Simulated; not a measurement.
# LuS2Rb, r2SCAN: a self-consistent calculation at fixed positions

Program: an electronic-structure code (development build), plane waves with its own PAW datasets. The cell is a known structure type with other elements put in, at an estimated volume. It was generated, and needn't be a real material.

## Input

Lengths are in Å, energies in eV and positions fractional. Keys for the starting density, mixing and convergence are left out.

```yaml
crystal:
  lattice:
    - [2.031052, 3.517883, 0.0]
    - [-2.031052, 3.517883, 0.0]
    - [-2.031052, 1.172624, 7.692402]
  atoms:
    - { symbol: Lu, position: [0.5, 0.0, 0.5] }
    - { symbol: S, position: [0.2305, 0.539, 0.6915] }
    - { symbol: S, position: [0.7695, 0.461, 0.3085] }
    - { symbol: Rb, position: [0.0, 0.0, 0.0] }
kpoints:
  mp_grid: { grid: [5, 5, 3], shift: [0.0, 0.5, 0.0] }
magnetization:
  spin_polarized: false
scf:
  occupations: { method: fermi_dirac }
  lower_state_search: "off"
hamiltonian:
  pseudopotentials: { kind: paw }
  xc: r2scan
basis:
  ecutwfc: 500
```

## Result

- Free energy: -19841.7105 eV per cell, -4960.4276 eV per atom (its zero depends on the PAW datasets)
- Energy extrapolated to zero smearing: -19841.7105 eV per cell
- Valence electrons: 46
- k-points at the start of the run: 24
- Spin: not polarised

Electrons near each atom are the smooth valence density's integral over a sphere (radii in Å: Lu 1.40, S 1.32, Rb 1.40). The spheres may overlap, only waves up to 11 Å⁻¹ are summed, and the values aren't ionic charges.

| Atom | Electrons |
|---|---|
| Lu 1 | 22.71 |
| S 2 | 5.39 |
| S 3 | 5.39 |
| Rb 4 | 7.48 |

Long-wave Fourier components of the smooth valence density, as its integral over the cell times exp(-iG·r), in electrons:

| h k l | d, Å | Re | Im |
|---|---|---|---|
| 0 0 1 | 7.692 | -19.3 | 0.00 |
| 0 0 2 | 3.846 | 19.0 | 0.00 |
| 0 1 1 | 3.478 | -12.7 | 0.00 |
| 1 1 0 | 3.478 | -12.7 | 0.00 |
| 1 0 0 | 3.478 | -12.7 | 0.00 |
| 0 1 0 | 3.365 | 16.7 | 0.00 |
| 1 1 1 | 3.365 | 16.7 | 0.00 |
| 1 0 -1 | 3.365 | 16.7 | 0.00 |
| 0 1 2 | 3.004 | 26.1 | 0.00 |
| 1 1 -1 | 3.004 | 26.1 | 0.00 |
| 1 0 1 | 3.004 | 26.1 | 0.00 |
| 0 1 -1 | 2.798 | -9.96 | 0.00 |
| 1 0 -2 | 2.798 | -9.96 | 0.00 |
| 1 1 2 | 2.798 | -9.96 | 0.00 |

This state isn't known to be the ground state.
